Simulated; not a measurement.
# CdCl2O2, r2SCAN: a self-consistent calculation at fixed positions

Program: an electronic-structure code (development build), plane waves with its own PAW datasets. The system is an isolated atom, molecule or cluster in a periodic box.

## Input

Lengths are in Å, energies in eV and positions fractional. Keys for the starting density, mixing and convergence are left out.

```yaml
crystal:
  lattice:
    - [13.685523, 0.0, 0.0]
    - [0.0, 14.121228, 0.0]
    - [0.0, 0.0, 13.919682]
  atoms:
    - { symbol: Cd, position: [0.514897114, 0.468183613, 0.477411256] }
    - { symbol: Cl, position: [0.511100286, 0.376184332, 0.618368811] }
    - { symbol: Cl, position: [0.564167814, 0.623815668, 0.50969528] }
    - { symbol: O, position: [0.388160896, 0.46854368, 0.413572811] }
    - { symbol: O, position: [0.611839104, 0.416402205, 0.381631189] }
kpoints:
  mp_grid: { grid: [1, 1, 1], shift: [0.0, 0.0, 0.0] }
magnetization:
  spin_polarized: false
scf:
  occupations: { method: fermi_dirac, width: 0.0378 }
  lower_state_search: "off"
hamiltonian:
  pseudopotentials: { kind: paw }
  xc: r2scan
basis:
  ecutwfc: 500
```

## Result

- Free energy: -11561.4067 eV per cell, -2312.2813 eV per atom (its zero depends on the PAW datasets)
- Energy extrapolated to zero smearing: -11561.3395 eV per cell
- Valence electrons: 46
- k-points at the start of the run: 1
- Spin: not polarised

Electrons near each atom are the smooth valence density's integral over a sphere (radii in Å: Cd 1.40, Cl 1.28, O 0.95). The spheres may overlap, only waves up to 11 Å⁻¹ are summed, and the values aren't ionic charges.

| Atom | Electrons |
|---|---|
| Cd 1 | 19.03 |
| Cl 2 | 6.08 |
| Cl 3 | 6.08 |
| O 4 | 5.30 |
| O 5 | 5.26 |

Long-wave Fourier components of the smooth valence density, as its integral over the cell times exp(-iG·r), in electrons:

| h k l | d, Å | Re | Im |
|---|---|---|---|
| 0 1 0 | 14.121 | -39.7 | -8.01 |
| 0 0 1 | 13.920 | -40.4 | -4.88 |
| 1 0 0 | 13.685 | -41.3 | 4.94 |
| 0 1 1 | 9.913 | 34.8 | 11.3 |
| 0 1 -1 | 9.913 | 35.4 | 0.07 |
| 1 1 0 | 9.828 | 35.7 | 3.76 |
| 1 -1 0 | 9.828 | 35.6 | -10.7 |
| 1 0 1 | 9.759 | 37.0 | -0.97 |
| 1 0 -1 | 9.759 | 36.2 | -7.41 |
| 1 1 1 | 8.028 | -31.9 | -7.14 |
| 1 1 -1 | 8.028 | -30.9 | 2.65 |
| 1 -1 1 | 8.028 | -32.2 | 4.87 |
| 1 -1 -1 | 8.028 | -32.3 | 11.3 |
| 0 2 0 | 7.061 | 25.0 | 14.2 |

This state isn't known to be the ground state.
